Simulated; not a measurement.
# Zn2C2O6, PBE: a self-consistent calculation at fixed positions

Program: an electronic-structure code (development build), plane waves with its own PAW datasets. The cell is strained, with displaced atoms. It was generated, and needn't be a real material.

## Input

Lengths are in Å, energies in eV and positions fractional. Keys for the starting density, mixing and convergence are left out.

```yaml
crystal:
  lattice:
    - [4.604064, 0.003872, -0.036217]
    - [-2.298679, 4.03426, 0.054697]
    - [-2.339899, 1.38894, 4.928285]
  atoms:
    - { symbol: Zn, position: [0.992974, 0.000548, 0.996561] }
    - { symbol: Zn, position: [0.492144, 0.495302, 0.504703] }
    - { symbol: C, position: [0.258948, 0.753242, 0.758002] }
    - { symbol: C, position: [0.75846, 0.260189, 0.251444] }
    - { symbol: O, position: [0.535214, 0.748182, 0.751768] }
    - { symbol: O, position: [0.249141, 0.025273, 0.753264] }
    - { symbol: O, position: [0.976433, 0.474269, 0.748761] }
    - { symbol: O, position: [0.465324, 0.245797, 0.251464] }
    - { symbol: O, position: [0.741314, 0.963995, 0.246754] }
    - { symbol: O, position: [0.027437, 0.524656, 0.243334] }
kpoints:
  mp_grid: { grid: [5, 5, 4], shift: [0.5, 0.0, 0.0] }
magnetization:
  spin_polarized: false
scf:
  occupations: { method: fermi_dirac }
  lower_state_search: "off"
hamiltonian:
  pseudopotentials: { kind: paw }
  xc: pbe
basis:
  ecutwfc: 420
```

## Result

- Free energy: -10543.3746 eV per cell, -1054.3375 eV per atom (its zero depends on the PAW datasets)
- Energy extrapolated to zero smearing: -10543.3746 eV per cell
- Valence electrons: 68
- k-points at the start of the run: 51
- Spin: not polarised

Electrons near each atom are the smooth valence density's integral over a sphere (radii in Å: Zn 1.40, C 1.06, O 0.95). The spheres may overlap, only waves up to 11 Å⁻¹ are summed, and the values aren't ionic charges.

| Atom | Electrons |
|---|---|
| Zn 1 | 11.57 |
| Zn 2 | 11.54 |
| C 3 | 5.87 |
| C 4 | 5.80 |
| O 5 | 5.99 |
| O 6 | 6.02 |
| O 7 | 5.98 |
| O 8 | 5.95 |
| O 9 | 5.92 |
| O 10 | 6.07 |

Long-wave Fourier components of the smooth valence density, as the integral over the cell of the density times exp(-iG·r), in electrons:

| h k l | d, Å | Re | Im |
|---|---|---|---|
| 0 0 1 | 4.897 | 0.54 | 0.50 |
| 1 -1 -1 | 3.878 | -0.21 | -0.25 |
| 0 1 0 | 3.873 | -0.07 | -0.01 |
| 1 0 0 | 3.857 | -0.16 | -0.14 |
| 0 1 1 | 3.565 | 7.15 | 0.48 |
| 1 0 -1 | 3.521 | 7.51 | 0.67 |
| 1 -1 0 | 3.477 | 7.38 | 0.77 |
| 1 -1 -2 | 2.735 | 24.3 | 0.29 |
| 1 0 1 | 2.700 | 24.6 | 0.65 |
| 0 1 -1 | 2.692 | 24.7 | 0.44 |
| 0 0 2 | 2.449 | -11.1 | -0.15 |
| 0 1 2 | 2.396 | 0.03 | 0.67 |
| 1 0 -2 | 2.374 | -0.23 | -0.20 |
| 1 -1 1 | 2.342 | -0.16 | 0.79 |

This state isn't known to be the ground state.
